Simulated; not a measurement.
# Li2Mn2Hg6, r2SCAN: a self-consistent calculation at fixed positions

Program: an electronic-structure code (development build), plane waves with its own PAW datasets. The cell is a known structure type with other elements put in, at an estimated volume. It was generated, and needn't be a real material.

## Input

Lengths are in Å, energies in eV and positions fractional. Keys for the starting density, mixing and convergence are left out.

```yaml
crystal:
  lattice:
    - [6.37406722, 0.0, 0.0]
    - [-3.18703411, 5.52011055, 0.0]
    - [-3.18703411, 1.84003652, 6.00464077]
  atoms:
    - { symbol: Li, position: [0.1449, 0.8551, 0.4347] }
    - { symbol: Li, position: [0.8551, 0.1449, 0.5653] }
    - { symbol: Mn, position: [0.3407, 0.6593, 0.0221] }
    - { symbol: Mn, position: [0.6593, 0.3407, 0.9779] }
    - { symbol: Hg, position: [0.449, 0.9328, 0.2331] }
    - { symbol: Hg, position: [0.0672, 0.2831, 0.2331] }
    - { symbol: Hg, position: [0.7169, 0.551, 0.2331] }
    - { symbol: Hg, position: [0.551, 0.0672, 0.7669] }
    - { symbol: Hg, position: [0.9328, 0.7169, 0.7669] }
    - { symbol: Hg, position: [0.2831, 0.449, 0.7669] }
  symmetry: { detect: false, time_reversal: true }
kpoints:
  mp_grid: { grid: [4, 4, 3], shift: [0.0, 0.0, 0.0] }
magnetization:
  spin_polarized: true
scf:
  occupations: { method: fermi_dirac, width: 0.0352 }
  lower_state_search: "off"
hamiltonian:
  pseudopotentials: { kind: paw }
  xc: r2scan
basis:
  ecutwfc: 500
```

## Result

- Free energy: -91181.5644 eV per cell, -9118.1564 eV per atom (its zero depends on the PAW datasets)
- Energy extrapolated to zero smearing: -91181.5547 eV per cell
- Valence electrons: 156
- k-points at the start of the run: 26
- Spin: collinear
- Total spin moment of the cell: about 0.0 μB

Electrons near each atom are the smooth valence density's integral over a sphere (radii in Å: Li 1.40, Mn 1.40, Hg 1.40). The spheres may overlap, only waves up to 11 Å⁻¹ are summed, and the values aren't ionic charges. The spin moments are the program's own, from other spheres that don't overlap.

| Atom | Electrons | Spin moment, μB |
|---|---|---|
| Li 1 | 2.80 | 0.01 |
| Li 2 | 2.80 | -0.01 |
| Mn 3 | 14.76 | -3.69 |
| Mn 4 | 14.76 | 3.69 |
| Hg 5 | 18.74 | 0.00 |
| Hg 6 | 18.74 | 0.00 |
| Hg 7 | 18.74 | 0.00 |
| Hg 8 | 18.74 | 0.00 |
| Hg 9 | 18.74 | 0.00 |
| Hg 10 | 18.74 | 0.00 |

Long-wave Fourier components of the smooth valence density, as its integral over the cell times exp(-iG·r), in electrons:

| h k l | d, Å | Re | Im |
|---|---|---|---|
| 0 0 1 | 6.005 | 33.2 | 0.00 |
| 0 1 0 | 5.278 | -19.4 | 0.00 |
| 1 -1 -1 | 5.278 | -19.4 | 0.00 |
| 1 0 0 | 5.278 | -19.4 | 0.00 |
| 0 1 1 | 4.707 | -20.7 | 0.00 |
| 1 -1 0 | 4.707 | -20.7 | 0.00 |
| 1 0 -1 | 4.707 | -20.7 | 0.00 |
| 0 1 -1 | 3.490 | -11.8 | 0.00 |
| 1 -1 -2 | 3.490 | -11.8 | 0.00 |
| 1 0 1 | 3.490 | -11.8 | 0.00 |
| 1 -2 -1 | 3.187 | -12.5 | 0.00 |
| 1 1 0 | 3.187 | -12.5 | 0.00 |
| 2 -1 -1 | 3.187 | -12.5 | 0.00 |
| 0 1 2 | 3.017 | -1.91 | 0.00 |

This state isn't known to be the ground state.
